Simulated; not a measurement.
# Sn6Ga10, a composed functional: a self-consistent calculation at fixed positions

Program: an electronic-structure code (development build), plane waves with its own PAW datasets. The cell is a known structure type with other elements put in, then strained and with its atoms displaced. It was generated, and needn't be a real material.

## Input

Lengths are in Å, energies in eV and positions fractional. Keys for the starting density, mixing and convergence are left out.

```yaml
crystal:
  lattice:
    - [4.25549, 7.411746, 0.113023]
    - [-4.166567, 7.360406, -0.001449]
    - [0.079327, 0.04464, 5.855709]
  atoms:
    - { symbol: Sn, position: [0.621442, 0.389876, 0.285782] }
    - { symbol: Sn, position: [0.604586, 0.986581, 0.731206] }
    - { symbol: Sn, position: [0.011847, 0.587999, 0.281817] }
    - { symbol: Sn, position: [0.379239, 0.603969, 0.751631] }
    - { symbol: Sn, position: [0.420946, 0.995878, 0.239035] }
    - { symbol: Sn, position: [0.977826, 0.407687, 0.745293] }
    - { symbol: Ga, position: [0.316334, 0.306977, 0.984839] }
    - { symbol: Ga, position: [0.681117, 0.666074, 0.497539] }
    - { symbol: Ga, position: [0.665426, 0.678082, 0.977284] }
    - { symbol: Ga, position: [0.369617, 0.29154, 0.479823] }
    - { symbol: Ga, position: [0.223411, 0.768297, 0.255633] }
    - { symbol: Ga, position: [0.242527, 0.998804, 0.772777] }
    - { symbol: Ga, position: [0.012662, 0.211668, 0.235496] }
    - { symbol: Ga, position: [0.773006, 0.228413, 0.778928] }
    - { symbol: Ga, position: [0.775388, 0.001083, 0.257997] }
    - { symbol: Ga, position: [0.014038, 0.756061, 0.765492] }
kpoints:
  mp_grid: { grid: [3, 3, 3], shift: [0.5, 0.0, 0.0] }
magnetization:
  spin_polarized: false
scf:
  occupations: { method: fermi_dirac, width: 0.0101 }
  lower_state_search: "off"
hamiltonian:
  pseudopotentials: { kind: paw }
  xc: { exchange: pbe, correlation: lda }
basis:
  ecutwfc: 420
```

## Result

- Free energy: -74658.4255 eV per cell, -4666.1516 eV per atom (its zero depends on the PAW datasets)
- Energy extrapolated to zero smearing: -74658.4234 eV per cell
- Valence electrons: 214
- k-points at the start of the run: 14
- Spin: not polarised

Electrons near each atom are the smooth valence density's integral over a sphere (radii in Å: Sn 1.40, Ga 1.40). The spheres may overlap, only waves up to 11 Å⁻¹ are summed, and the values aren't ionic charges.

| Atom | Electrons |
|---|---|
| Sn 1 | 12.25 |
| Sn 2 | 12.31 |
| Sn 3 | 12.25 |
| Sn 4 | 12.28 |
| Sn 5 | 12.35 |
| Sn 6 | 12.28 |
| Ga 7 | 11.92 |
| Ga 8 | 12.02 |
| Ga 9 | 11.95 |
| Ga 10 | 11.98 |
| Ga 11 | 11.74 |
| Ga 12 | 11.79 |
| Ga 13 | 11.79 |
| Ga 14 | 11.76 |
| Ga 15 | 11.80 |
| Ga 16 | 11.81 |

Long-wave Fourier components of the smooth valence density, as its integral over the cell times exp(-iG·r), in electrons:

| h k l | d, Å | Re | Im |
|---|---|---|---|
| 1 1 0 | 7.385 | -14.4 | -0.75 |
| 1 0 0 | 7.352 | -8.25 | 1.92 |
| 0 1 0 | 7.277 | -3.99 | -0.58 |
| 0 0 1 | 5.854 | -0.94 | 1.28 |
| 1 0 1 | 4.650 | 3.67 | -6.11 |
| 1 1 1 | 4.621 | 2.78 | -7.12 |
| 0 1 -1 | 4.597 | 8.73 | 2.16 |
| 1 1 -1 | 4.554 | -2.29 | -4.07 |
| 0 1 1 | 4.526 | 0.47 | -4.31 |
| 1 0 -1 | 4.512 | 4.11 | -4.46 |
| 2 1 0 | 4.272 | 8.24 | -0.65 |
| 1 2 0 | 4.228 | -3.43 | 2.03 |
| 1 -1 0 | 4.210 | -7.01 | -4.54 |
| 2 2 0 | 3.692 | 1.46 | 2.60 |

This state isn't known to be the ground state.
